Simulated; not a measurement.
# TiBa7F16, PBE +U: a self-consistent calculation at fixed positions

Program: an electronic-structure code (development build), plane waves with its own PAW datasets. The cell is a crystal's, with a point defect. It was generated, and needn't be a real material.

## Input

Lengths are in Å, energies in eV and positions fractional. Keys for the starting density, mixing and convergence are left out.

```yaml
crystal:
  lattice:
    - [0.0, 6.25179127, 6.25179127]
    - [6.25179127, 0.0, 6.25179127]
    - [6.25179127, 6.25179127, 0.0]
  atoms:
    - { symbol: Ti, position: [0.0, 0.0, 0.0], spin: 2.0 }
    - { symbol: Ba, position: [0.0, 0.0, 0.5] }
    - { symbol: Ba, position: [0.0, 0.5, 0.0] }
    - { symbol: Ba, position: [0.0, 0.5, 0.5] }
    - { symbol: Ba, position: [0.5, 0.0, 0.0] }
    - { symbol: Ba, position: [0.5, 0.0, 0.5] }
    - { symbol: Ba, position: [0.5, 0.5, 0.0] }
    - { symbol: Ba, position: [0.5, 0.5, 0.5] }
    - { symbol: F, position: [0.12350532, 0.12350532, 0.12350532] }
    - { symbol: F, position: [0.12350532, 0.12350532, 0.629484039] }
    - { symbol: F, position: [0.12350532, 0.629484039, 0.12350532] }
    - { symbol: F, position: [0.125, 0.625, 0.625] }
    - { symbol: F, position: [0.629484039, 0.12350532, 0.12350532] }
    - { symbol: F, position: [0.625, 0.125, 0.625] }
    - { symbol: F, position: [0.625, 0.625, 0.125] }
    - { symbol: F, position: [0.625, 0.625, 0.625] }
    - { symbol: F, position: [0.375, 0.375, 0.375] }
    - { symbol: F, position: [0.375, 0.375, 0.875] }
    - { symbol: F, position: [0.375, 0.875, 0.375] }
    - { symbol: F, position: [0.370515961, 0.87649468, 0.87649468] }
    - { symbol: F, position: [0.875, 0.375, 0.375] }
    - { symbol: F, position: [0.87649468, 0.370515961, 0.87649468] }
    - { symbol: F, position: [0.87649468, 0.87649468, 0.370515961] }
    - { symbol: F, position: [0.87649468, 0.87649468, 0.87649468] }
kpoints:
  mp_grid: { grid: [3, 3, 3], shift: [0.0, 0.0, 0.0] }
magnetization:
  spin_polarized: true
scf:
  occupations: { method: fermi_dirac, width: 0.0261 }
hamiltonian:
  pseudopotentials: { kind: paw }
  xc: pbe
  hubbard:
    projectors: all-electron-ortho-atomic
    sites: [{ species: Ti, l: d, u_eff: 6.49 }]
basis:
  ecutwfc: 420
```

## Result

- Free energy: -57122.8995 eV per cell, -2380.1208 eV per atom (its zero depends on the PAW datasets)
- Energy extrapolated to zero smearing: -57122.8995 eV per cell
- Valence electrons: 194
- k-points at the start of the run: 4
- Spin: collinear
- Total spin moment of the cell: about 2.0 μB

Electrons near each atom are the smooth valence density's integral over a sphere (radii in Å: Ti 1.40, Ba 1.40, F 0.96). The spheres may overlap, only waves up to 11 Å⁻¹ are summed, and the values aren't ionic charges. The spin moments are the program's own, from other spheres that don't overlap.

| Atom | Electrons | Spin moment, μB |
|---|---|---|
| Ti 1 | 10.09 | 1.70 |
| Ba 2 | 7.34 | 0.00 |
| Ba 3 | 7.34 | 0.00 |
| Ba 4 | 7.34 | 0.00 |
| Ba 5 | 7.34 | 0.00 |
| Ba 6 | 7.34 | 0.00 |
| Ba 7 | 7.34 | 0.00 |
| Ba 8 | 7.35 | 0.00 |
| F 9 | 6.68 | 0.00 |
| F 10 | 6.68 | 0.00 |
| F 11 | 6.68 | 0.00 |
| F 12 | 6.70 | 0.00 |
| F 13 | 6.68 | 0.00 |
| F 14 | 6.70 | 0.00 |
| F 15 | 6.70 | 0.00 |
| F 16 | 6.70 | 0.00 |
| F 17 | 6.70 | 0.00 |
| F 18 | 6.70 | 0.00 |
| F 19 | 6.70 | 0.00 |
| F 20 | 6.68 | 0.00 |
| F 21 | 6.70 | 0.00 |
| F 22 | 6.68 | 0.00 |
| F 23 | 6.68 | 0.00 |
| F 24 | 6.68 | 0.00 |

Eigenvalues of the Hubbard occupation matrices (spin up; spin down):

- Ti 1 3d: 0.03 0.03 0.03 1.00 1.00; 0.01 0.01 0.03 0.03 0.03

Long-wave Fourier components of the smooth valence density, as its integral over the cell times exp(-iG·r), in electrons:

| h k l | d, Å | Re | Im |
|---|---|---|---|
| 0 0 1 | 7.219 | 3.11 | 0.00 |
| 0 1 0 | 7.219 | 3.11 | 0.00 |
| 1 0 0 | 7.219 | 3.11 | 0.00 |
| 1 1 1 | 7.219 | 3.11 | 0.00 |
| 0 1 1 | 6.252 | 3.75 | 0.00 |
| 1 0 1 | 6.252 | 3.75 | 0.00 |
| 1 1 0 | 6.252 | 3.75 | 0.00 |
| 0 1 -1 | 4.421 | 3.12 | 0.00 |
| 1 0 -1 | 4.421 | 3.12 | 0.00 |
| 1 1 2 | 4.421 | 3.12 | 0.00 |
| 1 2 1 | 4.421 | 3.12 | 0.00 |
| 1 -1 0 | 4.421 | 3.12 | 0.00 |
| 2 1 1 | 4.421 | 3.12 | 0.00 |
| 0 1 2 | 3.770 | 3.58 | 0.00 |

This state isn't known to be the ground state.
